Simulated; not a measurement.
# Y2Se6Ag2Ba2Tl2Ti2P2S10, PBE: a self-consistent calculation at fixed positions

Program: an electronic-structure code (development build), plane waves with its own PAW datasets. The cell is a stack of two films. It was generated, and needn't be a real material.

## Input

Lengths are in Å, energies in eV and positions fractional. Keys for the starting density, mixing and convergence are left out.

```yaml
crystal:
  lattice:
    - [9.64777, 0.102595, -0.012363]
    - [-1.040365, -7.067666, -0.033315]
    - [-0.013798, 0.053788, 10.953091]
  atoms:
    - { symbol: "Y", position: [0.95746, 0.900737, 0.237306] }
    - { symbol: "Y", position: [0.504726, 0.917155, 0.241929] }
    - { symbol: Se, position: [0.940468, 0.587763, 0.088577] }
    - { symbol: Se, position: [0.430833, 0.264925, 0.398468] }
    - { symbol: Se, position: [0.025276, 0.25456, 0.390485] }
    - { symbol: Se, position: [0.533739, 0.580033, 0.086515] }
    - { symbol: Ag, position: [0.738468, 0.782297, 0.046249] }
    - { symbol: Ag, position: [0.245523, 0.878687, 0.025053] }
    - { symbol: Se, position: [0.233471, 0.756849, 0.286951] }
    - { symbol: Se, position: [0.742574, 0.046549, 0.212794] }
    - { symbol: Ba, position: [0.740707, 0.466408, 0.338944] }
    - { symbol: Ba, position: [0.235815, 0.377947, 0.134548] }
    - { symbol: Tl, position: [0.191542, 0.99148, 0.60164] }
    - { symbol: Tl, position: [0.037559, 0.364191, 0.811573] }
    - { symbol: Ti, position: [0.618497, 0.941713, 0.704589] }
    - { symbol: Ti, position: [0.610611, 0.393094, 0.709682] }
    - { symbol: P, position: [0.86651, 0.751726, 0.812393] }
    - { symbol: P, position: [0.354042, 0.570234, 0.600526] }
    - { symbol: S, position: [0.805326, 0.741179, 0.643846] }
    - { symbol: S, position: [0.421863, 0.602044, 0.755251] }
    - { symbol: S, position: [0.769947, 0.219379, 0.624381] }
    - { symbol: S, position: [0.461803, 0.13628, 0.780029] }
    - { symbol: S, position: [0.766164, 0.957563, 0.883678] }
    - { symbol: S, position: [0.473588, 0.37424, 0.538995] }
    - { symbol: S, position: [0.465771, 0.865678, 0.532874] }
    - { symbol: S, position: [0.756443, 0.489923, 0.874101] }
    - { symbol: S, position: [0.095252, 0.841724, 0.848721] }
    - { symbol: S, position: [0.148352, 0.500138, 0.570974] }
kpoints:
  mp_grid: { grid: [2, 3, 2], shift: [0.0, 0.5, 0.0] }
magnetization:
  spin_polarized: false
scf:
  occupations: { method: fermi_dirac }
  lower_state_search: "off"
hamiltonian:
  pseudopotentials: { kind: paw }
  xc: pbe
basis:
  ecutwfc: 420
```

## Result

- Free energy: -106022.8836 eV per cell, -3786.5316 eV per atom (its zero depends on the PAW datasets)
- Energy extrapolated to zero smearing: -106022.6930 eV per cell
- Valence electrons: 296
- k-points at the start of the run: 8
- Spin: not polarised

Electrons near each atom are the smooth valence density's integral over a sphere (radii in Å: Y 1.40, Se 1.40, Ag 1.40, Ba 1.40, Tl 1.40, Ti 1.40, P 1.39, S 1.32). The spheres may overlap, only waves up to 11 Å⁻¹ are summed, and the values aren't ionic charges.

| Atom | Electrons |
|---|---|
| Y 1 | 8.93 |
| Y 2 | 8.98 |
| Se 3 | 15.06 |
| Se 4 | 15.86 |
| Se 5 | 14.90 |
| Se 6 | 15.16 |
| Ag 7 | 18.58 |
| Ag 8 | 17.94 |
| Se 9 | 14.98 |
| Se 10 | 15.43 |
| Ba 11 | 7.34 |
| Ba 12 | 7.34 |
| Tl 13 | 11.14 |
| Tl 14 | 11.14 |
| Ti 15 | 10.99 |
| Ti 16 | 11.30 |
| P 17 | 5.55 |
| P 18 | 5.87 |
| S 19 | 5.60 |
| S 20 | 5.76 |
| S 21 | 5.32 |
| S 22 | 5.36 |
| S 23 | 5.75 |
| S 24 | 6.68 |
| S 25 | 5.32 |
| S 26 | 5.49 |
| S 27 | 5.31 |
| S 28 | 5.42 |

Long-wave Fourier components of the smooth valence density, as its integral over the cell times exp(-iG·r), in electrons:

| h k l | d, Å | Re | Im |
|---|---|---|---|
| 0 0 1 | 10.953 | 16.2 | -23.7 |
| 1 0 0 | 9.530 | -9.90 | 11.6 |
| 1 0 -1 | 7.204 | 21.1 | 31.4 |
| 1 0 1 | 7.175 | 7.02 | 15.3 |
| 0 1 0 | 7.056 | 4.85 | 27.8 |
| 1 -1 0 | 6.149 | 1.32 | -3.80 |
| 0 1 -1 | 5.958 | -16.2 | 65.0 |
| 0 1 1 | 5.905 | 9.21 | 47.5 |
| 0 0 2 | 5.476 | -19.3 | -30.1 |
| 1 -1 1 | 5.375 | 17.1 | -1.53 |
| 1 -1 -1 | 5.348 | -1.69 | -6.10 |
| 1 1 0 | 5.290 | -3.32 | -1.22 |
| 1 1 -1 | 4.781 | -20.9 | 1.87 |
| 2 0 0 | 4.765 | -11.0 | -13.8 |

This state isn't known to be the ground state.
